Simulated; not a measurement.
# S2Li4, HSE06: a self-consistent calculation at fixed positions

Program: an electronic-structure code (development build), plane waves with its own PAW datasets. The cell is a crystal's, with a point defect. It was generated, and needn't be a real material.

## Input

Lengths are in Å, energies in eV and positions fractional. Keys for the starting density, mixing and convergence are left out.

```yaml
crystal:
  lattice:
    - [-2.897948, 0.001071, 2.891495]
    - [2.905777, 0.00435, 2.899325]
    - [0.003278, 5.825958, 0.005421]
  atoms:
    - { symbol: S, position: [0.93532, 0.938897, 0.999835] }
    - { symbol: Li, position: [0.556902, 0.481531, 0.4946] }
    - { symbol: S, position: [0.937064, 0.413566, 0.264659] }
    - { symbol: Li, position: [0.54412, 0.960689, 0.767963] }
    - { symbol: Li, position: [0.965551, 0.393724, 0.728809] }
    - { symbol: Li, position: [0.503724, 0.028005, 0.261655] }
kpoints:
  mp_grid: { grid: [3, 3, 2], shift: [0, 0, 0] }
magnetization:
  spin_polarized: false
scf:
  occupations: { method: fermi_dirac, width: 0.0489 }
hamiltonian:
  pseudopotentials: { kind: paw }
  xc: hse06
total_charge: 1
basis:
  ecutwfc: 420
```

## Result

The hybrid ran on the mesh above. Its free energy and density were then corrected to a 5×5×3 mesh, by adding the change that a PBE run showed between the two meshes.

- Free energy: -2629.0422 eV per cell, -438.1737 eV per atom (its zero depends on the PAW datasets)
- Valence electrons: 23
- k-points at the start of the run: 10
- Spin: not polarised

Electrons near each atom are the smooth valence density's integral over a sphere (radii in Å: S 1.32, Li 1.40). The spheres may overlap, only waves up to 11 Å⁻¹ are summed, and the values aren't ionic charges.

| Atom | Electrons |
|---|---|
| S 1 | 5.21 |
| Li 2 | 2.97 |
| S 3 | 5.16 |
| Li 4 | 2.86 |
| Li 5 | 2.64 |
| Li 6 | 2.72 |

Long-wave Fourier components of the smooth valence density, as its integral over the cell times exp(-iG·r), in electrons:

| h k l | d, Å | Re | Im |
|---|---|---|---|
| 0 0 1 | 5.826 | 1.81 | -2.57 |
| 0 1 0 | 4.105 | 0.73 | -2.02 |
| 1 0 0 | 4.094 | 3.22 | 5.05 |
| 0 1 1 | 3.359 | 4.14 | 3.22 |
| 0 1 -1 | 3.352 | 6.70 | 0.52 |
| 1 0 1 | 3.350 | 4.08 | -0.23 |
| 1 0 -1 | 3.349 | 3.57 | 0.96 |
| 0 0 2 | 2.913 | -3.29 | 1.09 |
| 1 -1 0 | 2.902 | -3.32 | 1.04 |
| 1 1 0 | 2.895 | -2.58 | -1.60 |
| 1 -1 -1 | 2.599 | 2.43 | 0.39 |
| 1 -1 1 | 2.596 | -0.98 | 1.40 |
| 1 1 1 | 2.595 | -0.10 | 2.04 |
| 1 1 -1 | 2.591 | -0.32 | 2.12 |

This state isn't known to be the ground state.
